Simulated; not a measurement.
# Mo2Al2Ga2, r2SCAN: a self-consistent calculation at fixed positions

Program: an electronic-structure code (development build), plane waves with its own PAW datasets. The cell is a known structure type with other elements put in, then strained and with its atoms displaced. It was generated, and needn't be a real material.

## Input

Lengths are in Å, energies in eV and positions fractional. Keys for the starting density, mixing and convergence are left out.

```yaml
crystal:
  lattice:
    - [3.441398, 0.136107, -0.006105]
    - [1.424508, -7.347712, 0.245569]
    - [0.005904, 0.110497, -3.37022]
  atoms:
    - { symbol: Mo, position: [0.409841, 0.166478, 0.779663] }
    - { symbol: Mo, position: [0.574927, 0.818148, 0.298292] }
    - { symbol: Al, position: [0.141458, 0.605953, 0.791054] }
    - { symbol: Al, position: [0.80394, 0.393445, 0.255787] }
    - { symbol: Ga, position: [0.95263, 0.093722, 0.261732] }
    - { symbol: Ga, position: [0.040771, 0.936229, 0.707841] }
kpoints:
  mp_grid: { grid: [5, 3, 5], shift: [0.0, 0.5, 0.0] }
magnetization:
  spin_polarized: false
scf:
  occupations: { method: gaussian, width: 0.1141 }
  lower_state_search: "off"
hamiltonian:
  pseudopotentials: { kind: paw }
  xc: r2scan
basis:
  ecutwfc: 500
```

## Result

- Free energy: -18592.4043 eV per cell, -3098.7341 eV per atom (its zero depends on the PAW datasets)
- Energy extrapolated to zero smearing: -18592.3996 eV per cell
- Valence electrons: 60
- k-points at the start of the run: 38
- Spin: not polarised

Electrons near each atom are the smooth valence density's integral over a sphere (radii in Å: Mo 1.40, Al 1.40, Ga 1.40). The spheres may overlap, only waves up to 11 Å⁻¹ are summed, and the values aren't ionic charges.

| Atom | Electrons |
|---|---|
| Mo 1 | 13.14 |
| Mo 2 | 12.89 |
| Al 3 | 2.14 |
| Al 4 | 2.25 |
| Ga 5 | 13.77 |
| Ga 6 | 13.89 |

Long-wave Fourier components of the smooth valence density, as its integral over the cell times exp(-iG·r), in electrons:

| h k l | d, Å | Re | Im |
|---|---|---|---|
| 0 1 0 | 7.386 | 29.1 | -1.43 |
| 0 2 0 | 3.693 | 0.58 | -3.13 |
| 1 0 0 | 3.404 | 4.29 | -0.23 |
| 0 0 1 | 3.365 | -4.07 | -0.07 |
| 1 1 0 | 3.287 | 4.65 | -2.70 |
| 0 1 -1 | 3.141 | -7.79 | -5.40 |
| 0 1 1 | 2.988 | 1.10 | -2.53 |
| 1 -1 0 | 2.927 | 12.7 | 1.30 |
| 1 2 0 | 2.717 | 13.8 | -2.05 |
| 0 2 -1 | 2.573 | 1.85 | -6.88 |
| 0 3 0 | 2.462 | -10.3 | -2.11 |
| 1 0 1 | 2.411 | 8.12 | -1.09 |
| 0 2 1 | 2.409 | -4.61 | -0.14 |
| 1 0 -1 | 2.376 | -11.8 | -0.94 |

This state isn't known to be the ground state.
